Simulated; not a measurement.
# ThC2, a composed functional: a self-consistent calculation at fixed positions

Program: an electronic-structure code (development build), plane waves with its own PAW datasets. The cell is a known structure type with other elements put in, then strained and with its atoms displaced. It was generated, and needn't be a real material.

## Input

Lengths are in Å, energies in eV and positions fractional. Keys for the starting density, mixing and convergence are left out.

```yaml
crystal:
  lattice:
    - [-0.220979, 3.963534, -0.10002]
    - [3.76527, -0.220979, -0.083482]
    - [1.842391, 1.955439, -3.337794]
  atoms:
    - { symbol: Th, position: [0.00366, 0.990616, 0.000955] }
    - { symbol: C, position: [0.39123, 0.394416, 0.20834] }
    - { symbol: C, position: [0.600882, 0.602897, 0.793481] }
kpoints:
  mp_grid: { grid: [6, 6, 6], shift: [0.0, 0.5, 0.0] }
magnetization:
  spin_polarized: false
scf:
  occupations: { method: cold, width: 0.1176 }
  lower_state_search: "off"
hamiltonian:
  pseudopotentials: { kind: paw }
  xc:
    exchange: { pbe: { weight: 1.0, kappa: 1.003, mu: 0.2659 } }
    correlation: pbe
basis:
  ecutwfc: 420
```

## Result

- Free energy: -13841.8131 eV per cell, -4613.9377 eV per atom (its zero depends on the PAW datasets)
- Energy extrapolated to zero smearing: -13841.8129 eV per cell
- Valence electrons: 20
- k-points at the start of the run: 108
- Spin: not polarised

Electrons near each atom are the smooth valence density's integral over a sphere (radii in Å: Th 1.40, C 1.06). The spheres may overlap, only waves up to 11 Å⁻¹ are summed, and the values aren't ionic charges.

| Atom | Electrons |
|---|---|
| Th 1 | 8.57 |
| C 2 | 4.18 |
| C 3 | 4.18 |

Long-wave Fourier components of the smooth valence density, as the integral over the cell of the density times exp(-iG·r), in electrons:

| h k l | d, Å | Re | Im |
|---|---|---|---|
| 1 0 1 | 3.451 | 0.63 | -0.23 |
| 0 1 1 | 3.312 | 0.46 | 0.24 |
| 1 0 0 | 3.287 | 0.45 | -0.21 |
| 0 0 1 | 3.240 | 5.50 | -0.03 |
| 0 1 0 | 3.176 | 0.29 | 0.22 |
| 1 -1 0 | 2.886 | 8.27 | -0.22 |
| 1 1 1 | 2.569 | 6.59 | 0.19 |
| 1 -1 1 | 2.158 | 2.27 | -0.13 |
| 1 -1 -1 | 2.152 | 2.23 | -0.10 |
| 1 1 2 | 2.084 | 1.94 | 0.05 |
| 2 0 1 | 1.970 | 3.30 | 0.05 |
| 1 1 0 | 1.949 | 1.51 | 0.05 |
| 1 0 2 | 1.940 | 1.74 | -0.02 |
| 0 1 2 | 1.911 | 1.62 | 0.04 |

This state isn't known to be the ground state.
